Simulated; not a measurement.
# Mo2Ni2, r2SCAN +U: a self-consistent calculation at fixed positions

Program: an electronic-structure code (development build), plane waves with its own PAW datasets. The cell is a slab in vacuum. It was generated, and needn't be a real material.

## Input

Lengths are in Å, energies in eV and positions fractional. Keys for the starting density, mixing and convergence are left out.

```yaml
crystal:
  lattice:
    - [2.940987, 0.0, 0.0]
    - [-0.094043, -4.090988, 0.0]
    - [0.0, 0.0, 12.751859]
  atoms:
    - { symbol: Mo, position: [0.020419, 0.753146, 0.076412], spin: 2.0 }
    - { symbol: Mo, position: [0.05824, 0.264831, 0.24475], spin: 2.0 }
    - { symbol: Ni, position: [0.515825, 0.239012, 0.079495], spin: -2.0 }
    - { symbol: Ni, position: [0.525589, 0.783177, 0.242989], spin: 2.0 }
kpoints:
  mp_grid: { grid: [6, 5, 1], shift: [0.0, 0.0, 0.0] }
magnetization:
  spin_polarized: true
scf:
  occupations: { method: fermi_dirac, width: 0.0101 }
hamiltonian:
  pseudopotentials: { kind: paw }
  xc: r2scan
  hubbard:
    projectors: all-electron-ortho-atomic
    sites:
      - { species: Mo, l: d, u_eff: 1.7 }
      - { species: Ni, l: d, u_eff: 1.22 }
basis:
  ecutwfc: 500
```

## Result

- Free energy: -21615.8376 eV per cell, -5403.9594 eV per atom (its zero depends on the PAW datasets)
- Energy extrapolated to zero smearing: -21615.8375 eV per cell
- Valence electrons: 64
- k-points at the start of the run: 16
- Spin: collinear
- Total spin moment of the cell: about -0.3 μB

Electrons near each atom are the smooth valence density's integral over a sphere (radii in Å: Mo 1.40, Ni 1.38). The spheres may overlap, only waves up to 11 Å⁻¹ are summed, and the values aren't ionic charges. The spin moments are the program's own, from other spheres that don't overlap.

| Atom | Electrons | Spin moment, μB |
|---|---|---|
| Mo 1 | 12.68 | -1.86 |
| Mo 2 | 12.68 | 1.70 |
| Ni 3 | 17.93 | -0.65 |
| Ni 4 | 17.92 | 0.60 |

Long-wave Fourier components of the smooth valence density, as the integral over the cell of the density times exp(-iG·r), in electrons:

| h k l | d, Å | Re | Im |
|---|---|---|---|
| 0 0 1 | 12.752 | 28.7 | -45.8 |
| 0 0 2 | 6.376 | -12.8 | -26.4 |
| 0 0 3 | 4.251 | -0.82 | -0.09 |
| 0 1 0 | 4.091 | 3.54 | -0.27 |
| 0 1 1 | 3.895 | 3.73 | -7.43 |
| 0 1 -1 | 3.895 | -1.35 | -1.75 |
| 0 1 2 | 3.443 | -5.89 | -9.50 |
| 0 1 -2 | 3.443 | 2.82 | -7.14 |
| 0 0 4 | 3.188 | 13.2 | -16.8 |
| 0 1 3 | 2.948 | -11.6 | 0.01 |
| 0 1 -3 | 2.948 | 11.2 | -1.97 |
| 1 0 0 | 2.940 | -12.3 | -0.17 |
| 1 0 1 | 2.865 | -5.84 | 9.60 |
| 1 0 -1 | 2.865 | -5.25 | -8.99 |

This state isn't known to be the ground state.
